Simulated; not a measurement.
# As6TeSr2P, BLYP: a self-consistent calculation at fixed positions

Program: an electronic-structure code (development build), plane waves with its own PAW datasets. The cell is a known structure type with other elements put in, at an estimated volume. It was generated, and needn't be a real material.

## Input

Lengths are in Å, energies in eV and positions fractional. Keys for the starting density, mixing and convergence are left out.

```yaml
crystal:
  lattice:
    - [5.739181, 3.338587, 0.0]
    - [5.739181, -3.338587, 0.0]
    - [-3.839298, 0.0, -5.41641]
  atoms:
    - { symbol: As, position: [0.242, 0.242, 0.242] }
    - { symbol: As, position: [0.758, 0.758, 0.758] }
    - { symbol: Te, position: [0.0, 0.0, 0.0] }
    - { symbol: Sr, position: [0.25, 0.25, 0.75] }
    - { symbol: Sr, position: [0.75, 0.75, 0.25] }
    - { symbol: As, position: [0.7581, 0.2377, 0.7583] }
    - { symbol: As, position: [0.7623, 0.2419, 0.2417] }
    - { symbol: As, position: [0.2419, 0.7623, 0.2417] }
    - { symbol: As, position: [0.2377, 0.7581, 0.7583] }
    - { symbol: P, position: [0.0, 0.0, 0.5] }
kpoints:
  mp_grid: { grid: [4, 4, 4], shift: [0.0, 0.0, 0.0] }
magnetization:
  spin_polarized: false
scf:
  occupations: { method: cold, width: 0.036 }
  lower_state_search: "off"
hamiltonian:
  pseudopotentials: { kind: paw }
  xc: blyp
basis:
  ecutwfc: 420
```

## Result

- Free energy: -44057.9397 eV per cell, -4405.7940 eV per atom (its zero depends on the PAW datasets)
- Energy extrapolated to zero smearing: -44057.9397 eV per cell
- Valence electrons: 131
- k-points at the start of the run: 24
- Spin: not polarised

Electrons near each atom are the smooth valence density's integral over a sphere (radii in Å: As 1.40, Te 1.40, Sr 1.40, P 1.39). The spheres may overlap, only waves up to 11 Å⁻¹ are summed, and the values aren't ionic charges.

| Atom | Electrons |
|---|---|
| As 1 | 14.26 |
| As 2 | 14.26 |
| Te 3 | 15.49 |
| Sr 4 | 8.31 |
| Sr 5 | 8.31 |
| As 6 | 14.41 |
| As 7 | 14.41 |
| As 8 | 14.41 |
| As 9 | 14.41 |
| P 10 | 5.41 |

Long-wave Fourier components of the smooth valence density, as its integral over the cell times exp(-iG·r), in electrons:

| h k l | d, Å | Re | Im |
|---|---|---|---|
| 0 1 0 | 5.437 | 21.5 | 0.00 |
| 1 0 0 | 5.437 | 21.5 | 0.00 |
| 0 0 1 | 5.416 | 13.5 | 0.00 |
| 1 1 -1 | 5.416 | 14.9 | 0.00 |
| 0 1 -1 | 4.708 | 20.4 | 0.00 |
| 1 0 -1 | 4.708 | 20.4 | 0.00 |
| 1 1 0 | 4.682 | 26.9 | 0.00 |
| 1 -1 0 | 3.339 | 1.82 | 0.00 |
| 0 1 1 | 3.320 | -3.04 | 0.00 |
| 1 0 1 | 3.320 | -3.04 | 0.00 |
| 1 2 -1 | 3.320 | -2.89 | 0.00 |
| 2 1 -1 | 3.320 | -2.89 | 0.00 |
| 1 1 -2 | 3.320 | 1.57 | 0.00 |
| 1 -1 1 | 2.842 | 6.21 | 0.00 |

This state isn't known to be the ground state.
